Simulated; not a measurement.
# Sn2Au2Mg2, PBE: a self-consistent calculation at fixed positions

Program: an electronic-structure code (development build), plane waves with its own PAW datasets. The cell is strained, with displaced atoms. It was generated, and needn't be a real material.

## Input

Lengths are in Å, energies in eV and positions fractional. Keys for the starting density, mixing and convergence are left out.

```yaml
crystal:
  lattice:
    - [-3.223761, 0.019787, 3.255338]
    - [3.25694, 0.014909, 3.288518]
    - [-0.004878, 6.362682, 0.034696]
  atoms:
    - { symbol: Sn, position: [0.020279, 0.002485, 0.994397] }
    - { symbol: Sn, position: [0.450493, 0.526217, 0.523986] }
    - { symbol: Au, position: [0.98251, 0.458907, 0.250764] }
    - { symbol: Au, position: [0.478992, 0.938303, 0.71663] }
    - { symbol: Mg, position: [0.037183, 0.986138, 0.49687] }
    - { symbol: Mg, position: [0.504518, 0.550282, 0.018672] }
kpoints:
  mp_grid: { grid: [4, 4, 3], shift: [0.0, 0.5, 0.0] }
magnetization:
  spin_polarized: false
scf:
  occupations: { method: fermi_dirac }
  lower_state_search: "off"
hamiltonian:
  pseudopotentials: { kind: paw }
  xc: pbe
basis:
  ecutwfc: 420
```

## Result

- Free energy: -42195.5816 eV per cell, -7032.5969 eV per atom (its zero depends on the PAW datasets)
- Energy extrapolated to zero smearing: -42195.5533 eV per cell
- Valence electrons: 86
- k-points at the start of the run: 24
- Spin: not polarised

Electrons near each atom are the smooth valence density's integral over a sphere (radii in Å: Sn 1.40, Au 1.40, Mg 1.40). The spheres may overlap, only waves up to 11 Å⁻¹ are summed, and the values aren't ionic charges.

| Atom | Electrons |
|---|---|
| Sn 1 | 12.27 |
| Sn 2 | 12.55 |
| Au 3 | 17.98 |
| Au 4 | 18.21 |
| Mg 5 | 9.09 |
| Mg 6 | 8.97 |

Long-wave Fourier components of the smooth valence density, as its integral over the cell times exp(-iG·r), in electrons:

| h k l | d, Å | Re | Im |
|---|---|---|---|
| 0 0 1 | 6.362 | -3.55 | 0.62 |
| 0 1 0 | 4.628 | -0.11 | 6.79 |
| 1 0 0 | 4.581 | 0.28 | -6.67 |
| 0 1 1 | 3.754 | -7.25 | 24.4 |
| 1 0 1 | 3.733 | 9.95 | -23.2 |
| 0 1 -1 | 3.731 | 9.93 | -26.4 |
| 1 0 -1 | 3.703 | 2.34 | 31.2 |
| 1 1 0 | 3.272 | 8.81 | -14.3 |
| 1 -1 0 | 3.240 | 5.81 | 7.77 |
| 0 0 2 | 3.181 | 7.45 | -8.23 |
| 1 1 1 | 2.922 | 2.91 | -0.85 |
| 1 1 -1 | 2.897 | 0.71 | -3.89 |
| 1 -1 1 | 2.889 | 1.80 | 0.03 |
| 1 -1 -1 | 2.885 | 4.70 | -1.77 |

This state isn't known to be the ground state.
